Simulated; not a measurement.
# Ag, PBE: a self-consistent calculation at fixed positions

Program: an electronic-structure code (development build), plane waves with its own PAW datasets. The system is an isolated atom, molecule or cluster in a periodic box.

## Input

Lengths are in Å, energies in eV and positions fractional. Keys for the starting density, mixing and convergence are left out.

```yaml
crystal:
  lattice:
    - [6.498895, 0.0, 0.0]
    - [0.0, 6.970126, 0.0]
    - [0.0, 0.0, 7.966982]
  atoms:
    - { symbol: Ag, position: [0.378544, 0.698011, 0.221039] }
kpoints:
  mp_grid: { grid: [1, 1, 1], shift: [0.0, 0.0, 0.0] }
magnetization:
  spin_polarized: false
scf:
  occupations: { method: fermi_dirac }
  lower_state_search: "off"
hamiltonian:
  pseudopotentials: { kind: paw }
  xc: pbe
basis:
  ecutwfc: 420
```

## Result

- Free energy: -7588.1026 eV per cell, -7588.1026 eV per atom (its zero depends on the PAW datasets)
- Energy extrapolated to zero smearing: -7588.0333 eV per cell
- Valence electrons: 19
- k-points at the start of the run: 1
- Spin: not polarised

Electrons near each atom are the smooth valence density's integral over a sphere (radii in Å: Ag 1.40). The spheres may overlap, only waves up to 11 Å⁻¹ are summed, and the values aren't ionic charges.

| Atom | Electrons |
|---|---|
| Ag 1 | 17.77 |

Long-wave Fourier components of the smooth valence density, as its integral over the cell times exp(-iG·r), in electrons:

| h k l | d, Å | Re | Im |
|---|---|---|---|
| 0 0 1 | 7.967 | 3.21 | -17.5 |
| 0 1 0 | 6.970 | -5.58 | 16.5 |
| 1 0 0 | 6.499 | -12.4 | -11.9 |
| 0 1 1 | 5.246 | 14.3 | 7.97 |
| 0 1 -1 | 5.246 | -16.2 | -2.36 |
| 1 0 1 | 5.036 | -13.1 | 9.47 |
| 1 0 -1 | 5.036 | 8.88 | -13.5 |
| 1 1 0 | 4.753 | 14.1 | -7.35 |
| 1 -1 0 | 4.753 | -6.72 | 14.4 |
| 1 1 1 | 4.082 | -4.43 | -14.4 |
| 1 1 -1 | 4.082 | 9.25 | 11.8 |
| 1 -1 1 | 4.082 | 12.2 | 8.71 |
| 1 -1 -1 | 4.082 | -14.5 | -3.78 |
| 0 0 2 | 3.983 | -13.9 | -5.30 |

This state isn't known to be the ground state.
